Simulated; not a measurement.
# HfO6, PBE: a self-consistent calculation at fixed positions

Program: an electronic-structure code (development build), plane waves with its own PAW datasets. The system is an isolated atom, molecule or cluster in a periodic box.

## Input

Lengths are in Å, energies in eV and positions fractional. Keys for the starting density, mixing and convergence are left out.

```yaml
crystal:
  lattice:
    - [13.391233, 0.0, 0.0]
    - [0.0, 13.492758, 0.0]
    - [0.0, 0.0, 13.850069]
  atoms:
    - { symbol: Hf, position: [0.495971918, 0.500203544, 0.499001865] }
    - { symbol: O, position: [0.424076837, 0.36515153, 0.432036913] }
    - { symbol: O, position: [0.632080072, 0.406101461, 0.546063874] }
    - { symbol: O, position: [0.57373316, 0.63484847, 0.567803454] }
    - { symbol: O, position: [0.367919928, 0.594964834, 0.453365686] }
    - { symbol: O, position: [0.420441123, 0.465262916, 0.644268825] }
    - { symbol: O, position: [0.578315798, 0.534312652, 0.355731175] }
kpoints:
  mp_grid: { grid: [1, 1, 1], shift: [0.0, 0.0, 0.0] }
magnetization:
  spin_polarized: false
scf:
  occupations: { method: fermi_dirac }
  lower_state_search: "off"
hamiltonian:
  pseudopotentials: { kind: paw }
  xc: pbe
basis:
  ecutwfc: 420
```

## Result

- Free energy: -19103.2771 eV per cell, -2729.0396 eV per atom (its zero depends on the PAW datasets)
- Energy extrapolated to zero smearing: -19102.7686 eV per cell
- Valence electrons: 62
- k-points at the start of the run: 1
- Spin: not polarised

Electrons near each atom are the smooth valence density's integral over a sphere (radii in Å: Hf 1.40, O 0.95). The spheres may overlap, only waves up to 11 Å⁻¹ are summed, and the values aren't ionic charges.

| Atom | Electrons |
|---|---|
| Hf 1 | 23.65 |
| O 2 | 5.20 |
| O 3 | 5.18 |
| O 4 | 5.18 |
| O 5 | 5.21 |
| O 6 | 5.18 |
| O 7 | 5.18 |

Long-wave Fourier components of the smooth valence density, as its integral over the cell times exp(-iG·r), in electrons:

| h k l | d, Å | Re | Im |
|---|---|---|---|
| 0 0 1 | 13.850 | -54.5 | -0.19 |
| 0 1 0 | 13.493 | -54.3 | 0.05 |
| 1 0 0 | 13.391 | -54.0 | -0.75 |
| 0 1 1 | 9.665 | 47.9 | 0.12 |
| 0 1 -1 | 9.665 | 47.5 | -0.23 |
| 1 0 1 | 9.627 | 47.4 | 0.88 |
| 1 0 -1 | 9.627 | 48.0 | 0.53 |
| 1 1 0 | 9.505 | 47.4 | 0.62 |
| 1 -1 0 | 9.505 | 48.1 | 0.76 |
| 1 1 1 | 7.837 | -42.9 | -0.76 |
| 1 1 -1 | 7.837 | -41.8 | -0.41 |
| 1 -1 1 | 7.837 | -42.8 | -0.89 |
| 1 -1 -1 | 7.837 | -40.9 | -0.56 |
| 0 0 2 | 6.925 | 37.4 | 0.35 |

This state isn't known to be the ground state.
